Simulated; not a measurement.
# Tl, PBE: a self-consistent calculation at fixed positions

Program: an electronic-structure code (development build), plane waves with its own PAW datasets. The system is an isolated atom, molecule or cluster in a periodic box.

## Input

Lengths are in Å, energies in eV and positions fractional. Keys for the starting density, mixing and convergence are left out.

```yaml
crystal:
  lattice:
    - [9.676793, 0.0, 0.0]
    - [0.0, 8.968567, 0.0]
    - [0.0, 0.0, 5.490534]
  atoms:
    - { symbol: Tl, position: [0.658294, 0.6432, 0.950441] }
kpoints:
  mp_grid: { grid: [1, 1, 1], shift: [0.0, 0.0, 0.0] }
magnetization:
  spin_polarized: false
scf:
  occupations: { method: fermi_dirac }
  lower_state_search: "off"
hamiltonian:
  pseudopotentials: { kind: paw }
  xc: pbe
basis:
  ecutwfc: 420
```

## Result

- Free energy: -11442.3478 eV per cell, -11442.3478 eV per atom (its zero depends on the PAW datasets)
- Energy extrapolated to zero smearing: -11442.2354 eV per cell
- Valence electrons: 13
- k-points at the start of the run: 1
- Spin: not polarised

Electrons near each atom are the smooth valence density's integral over a sphere (radii in Å: Tl 1.40). The spheres may overlap, only waves up to 11 Å⁻¹ are summed, and the values aren't ionic charges.

| Atom | Electrons |
|---|---|
| Tl 1 | 11.12 |

Long-wave Fourier components of the smooth valence density, as its integral over the cell times exp(-iG·r), in electrons:

| h k l | d, Å | Re | Im |
|---|---|---|---|
| 1 0 0 | 9.677 | -6.52 | 10.0 |
| 0 1 0 | 8.969 | -7.37 | 9.28 |
| 1 1 0 | 6.578 | -3.50 | -10.4 |
| 1 -1 0 | 6.578 | 11.0 | -1.04 |
| 0 0 1 | 5.490 | 10.0 | 3.22 |
| 2 0 0 | 4.838 | -3.95 | -8.88 |
| 1 0 1 | 4.775 | -7.65 | 6.22 |
| 1 0 -1 | 4.775 | -2.58 | 9.52 |
| 0 1 1 | 4.683 | -8.12 | 5.42 |
| 0 1 -1 | 4.683 | -3.44 | 9.14 |
| 0 2 0 | 4.484 | -2.13 | -9.13 |
| 2 1 0 | 4.258 | 8.78 | 2.27 |
| 2 -1 0 | 4.258 | -4.20 | 8.04 |
| 1 1 1 | 4.215 | -0.11 | -9.18 |

This state isn't known to be the ground state.
